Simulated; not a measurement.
# SGd2CoO5, r2SCAN: a self-consistent calculation at fixed positions

Program: an electronic-structure code (development build), plane waves with its own PAW datasets. The cell is a known structure type with other elements put in, at an estimated volume. It was generated, and needn't be a real material.

## Input

Lengths are in Å, energies in eV and positions fractional. Keys for the starting density, mixing and convergence are left out.

```yaml
crystal:
  lattice:
    - [0.0, 5.611208, 0.0]
    - [3.609941, 0.0, 0.0]
    - [1.80497, 2.805604, -5.563331]
  atoms:
    - { symbol: S, position: [0.0, 0.0, 0.0] }
    - { symbol: Gd, position: [0.7033, 0.2033, 0.5934] }
    - { symbol: Gd, position: [0.2967, 0.7967, 0.4066] }
    - { symbol: Co, position: [0.5, 0.5, 0.0] }
    - { symbol: O, position: [0.5, 0.0, 0.0] }
    - { symbol: O, position: [0.109, 0.351, 0.298] }
    - { symbol: O, position: [0.593, 0.351, 0.298] }
    - { symbol: O, position: [0.891, 0.649, 0.702] }
    - { symbol: O, position: [0.407, 0.649, 0.702] }
kpoints:
  mp_grid: { grid: [4, 5, 3], shift: [0.0, 0.5, 0.5] }
magnetization:
  spin_polarized: false
scf:
  occupations: { method: fermi_dirac }
hamiltonian:
  pseudopotentials: { kind: paw }
  xc: r2scan
basis:
  ecutwfc: 500
```

## Result

- Free energy: -27558.6777 eV per cell, -3062.0753 eV per atom (its zero depends on the PAW datasets)
- Energy extrapolated to zero smearing: -27558.4580 eV per cell
- Valence electrons: 89
- k-points at the start of the run: 31 (the crystal's symmetry wasn't imposed)
- Spin: not polarised

Electrons near each atom are the smooth valence density's integral over a sphere (radii in Å: S 1.32, Gd 1.40, Co 1.39, O 0.95). The spheres may overlap, only waves up to 11 Å⁻¹ are summed, and the values aren't ionic charges.

| Atom | Electrons |
|---|---|
| S 1 | 4.76 |
| Gd 2 | 16.05 |
| Gd 3 | 16.05 |
| Co 4 | 17.37 |
| O 5 | 5.82 |
| O 6 | 5.67 |
| O 7 | 5.67 |
| O 8 | 5.67 |
| O 9 | 5.67 |

Long-wave Fourier components of the smooth valence density, as its integral over the cell times exp(-iG·r), in electrons:

| h k l | d, Å | Re | Im |
|---|---|---|---|
| 0 0 1 | 5.563 | -5.89 | 0.00 |
| 1 0 0 | 5.010 | -24.8 | 0.00 |
| 1 0 1 | 5.010 | -24.8 | 0.00 |
| 0 1 0 | 3.434 | -10.1 | 0.00 |
| 0 1 1 | 3.434 | -10.1 | 0.00 |
| 1 0 2 | 3.094 | 2.96 | 0.00 |
| 1 0 -1 | 3.094 | 2.96 | 0.00 |
| 1 1 1 | 3.036 | -9.75 | 0.01 |
| 1 -1 0 | 3.036 | -9.75 | -0.01 |
| 2 0 1 | 2.806 | 21.1 | 0.00 |
| 0 0 2 | 2.782 | 11.7 | 0.00 |
| 1 1 0 | 2.665 | 24.9 | -0.01 |
| 1 -1 1 | 2.665 | 24.9 | 0.01 |
| 1 1 2 | 2.665 | 24.9 | -0.01 |

This state isn't known to be the ground state.
